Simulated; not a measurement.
# H3CaNi, LDA: a self-consistent calculation at fixed positions

Program: an electronic-structure code (development build), plane waves with its own PAW datasets. The cell is a slab in vacuum. It was generated, and needn't be a real material.

## Input

Lengths are in Å, energies in eV and positions fractional. Keys for the starting density, mixing and convergence are left out.

```yaml
crystal:
  lattice:
    - [3.592939, 0.0, 0.0]
    - [-0.004187, -3.581244, 0.0]
    - [0.0, 0.0, 18.82637741]
  atoms:
    - { symbol: H, position: [0.018171, 0.017221, 0.54850581] }
    - { symbol: H, position: [0.010046, 0.507148, 0.45758167] }
    - { symbol: H, position: [0.491994, 0.996976, 0.45149419] }
    - { symbol: Ca, position: [0.536532, 0.515531, 0.54757506] }
    - { symbol: Ni, position: [1.8e-05, 0.981837, 0.46296241] }
kpoints:
  mp_grid: { grid: [5, 5, 1], shift: [0.0, 0.0, 0.0] }
magnetization:
  spin_polarized: false
scf:
  occupations: { method: fermi_dirac }
  lower_state_search: "off"
hamiltonian:
  pseudopotentials: { kind: paw }
  xc: lda
efield:
  axis: 3
  dipole_correction: true
  amplitude: -0.169
basis:
  ecutwfc: 420
```

## Result

- Free energy: -7593.2608 eV per cell, -1518.6522 eV per atom (its zero depends on the PAW datasets)
- Energy extrapolated to zero smearing: -7593.2295 eV per cell
- Valence electrons: 31
- k-points at the start of the run: 13
- Spin: not polarised

Electrons near each atom are the smooth valence density's integral over a sphere (radii in Å: H 0.66, Ca 1.40, Ni 1.38). The spheres may overlap, only waves up to 11 Å⁻¹ are summed, and the values aren't ionic charges.

| Atom | Electrons |
|---|---|
| H 1 | 0.64 |
| H 2 | 0.63 |
| H 3 | 0.61 |
| Ca 4 | 8.46 |
| Ni 5 | 17.71 |

Long-wave Fourier components of the smooth valence density, as its integral over the cell times exp(-iG·r), in electrons:

| h k l | d, Å | Re | Im |
|---|---|---|---|
| 0 0 1 | 18.826 | -29.6 | -1.53 |
| 0 0 2 | 9.413 | 25.6 | 3.17 |
| 0 0 3 | 6.276 | -19.9 | -4.88 |
| 0 0 4 | 4.707 | 13.4 | 6.46 |
| 0 0 5 | 3.765 | -6.88 | -7.74 |
| 1 0 0 | 3.593 | 9.26 | 1.28 |
| 0 1 0 | 3.581 | 9.02 | 2.27 |
| 1 0 1 | 3.529 | -9.48 | -6.01 |
| 1 0 -1 | 3.529 | -8.66 | 3.59 |
| 0 1 1 | 3.518 | -8.57 | -7.04 |
| 0 1 -1 | 3.518 | -9.07 | 2.67 |
| 1 0 2 | 3.357 | 9.26 | 10.1 |
| 1 0 -2 | 3.357 | 7.74 | -8.09 |
| 0 1 2 | 3.347 | 7.76 | 11.2 |

This state isn't known to be the ground state.
